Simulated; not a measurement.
# Ag2Pb4, r2SCAN: a self-consistent calculation at fixed positions

Program: an electronic-structure code (development build), plane waves with its own PAW datasets. The cell is a known structure type with other elements put in, then strained and with its atoms displaced. It was generated, and needn't be a real material.

## Input

Lengths are in Å, energies in eV and positions fractional. Keys for the starting density, mixing and convergence are left out.

```yaml
crystal:
  lattice:
    - [0.043102, -0.000529, 5.695319]
    - [3.693926, -3.624595, 2.875915]
    - [3.703988, 3.677758, -2.82009]
  atoms:
    - { symbol: Ag, position: [0.330831, 0.944744, 0.073939] }
    - { symbol: Ag, position: [0.748237, 0.99707, 0.981718] }
    - { symbol: Pb, position: [0.706064, 0.555873, 0.831439] }
    - { symbol: Pb, position: [0.154275, 0.150377, 0.502152] }
    - { symbol: Pb, position: [0.333021, 0.491141, 0.190061] }
    - { symbol: Pb, position: [0.803804, 0.81601, 0.418742] }
kpoints:
  mp_grid: { grid: [4, 4, 4], shift: [0.5, 0.5, 0.0] }
magnetization:
  spin_polarized: false
scf:
  occupations: { method: fermi_dirac }
  lower_state_search: "off"
hamiltonian:
  pseudopotentials: { kind: paw }
  xc: r2scan
basis:
  ecutwfc: 500
```

## Result

- Free energy: -62889.3413 eV per cell, -10481.5569 eV per atom (its zero depends on the PAW datasets)
- Energy extrapolated to zero smearing: -62889.3040 eV per cell
- Valence electrons: 94
- k-points at the start of the run: 32
- Spin: not polarised

Electrons near each atom are the smooth valence density's integral over a sphere (radii in Å: Ag 1.40, Pb 1.40). The spheres may overlap, only waves up to 11 Å⁻¹ are summed, and the values aren't ionic charges.

| Atom | Electrons |
|---|---|
| Ag 1 | 18.33 |
| Ag 2 | 18.15 |
| Pb 3 | 12.07 |
| Pb 4 | 12.00 |
| Pb 5 | 12.03 |
| Pb 6 | 12.21 |

Long-wave Fourier components of the smooth valence density, as its integral over the cell times exp(-iG·r), in electrons:

| h k l | d, Å | Re | Im |
|---|---|---|---|
| 0 0 1 | 5.234 | 19.7 | -11.4 |
| 0 1 0 | 5.159 | 21.2 | 10.2 |
| 1 1 0 | 4.546 | -10.1 | -3.52 |
| 1 1 -1 | 4.491 | -3.67 | 3.90 |
| 1 0 0 | 4.490 | -6.49 | 4.19 |
| 1 0 -1 | 4.480 | 0.95 | 0.78 |
| 0 1 1 | 3.698 | 13.5 | 0.92 |
| 0 1 -1 | 3.651 | 7.31 | 11.1 |
| 1 1 1 | 2.884 | 13.5 | 2.58 |
| 1 2 0 | 2.859 | -11.7 | -4.62 |
| 1 0 1 | 2.858 | -28.3 | 6.90 |
| 1 0 -2 | 2.851 | 32.3 | -3.25 |
| 2 1 -1 | 2.847 | 1.40 | 1.14 |
| 1 1 -2 | 2.843 | -2.33 | 5.12 |

This state isn't known to be the ground state.
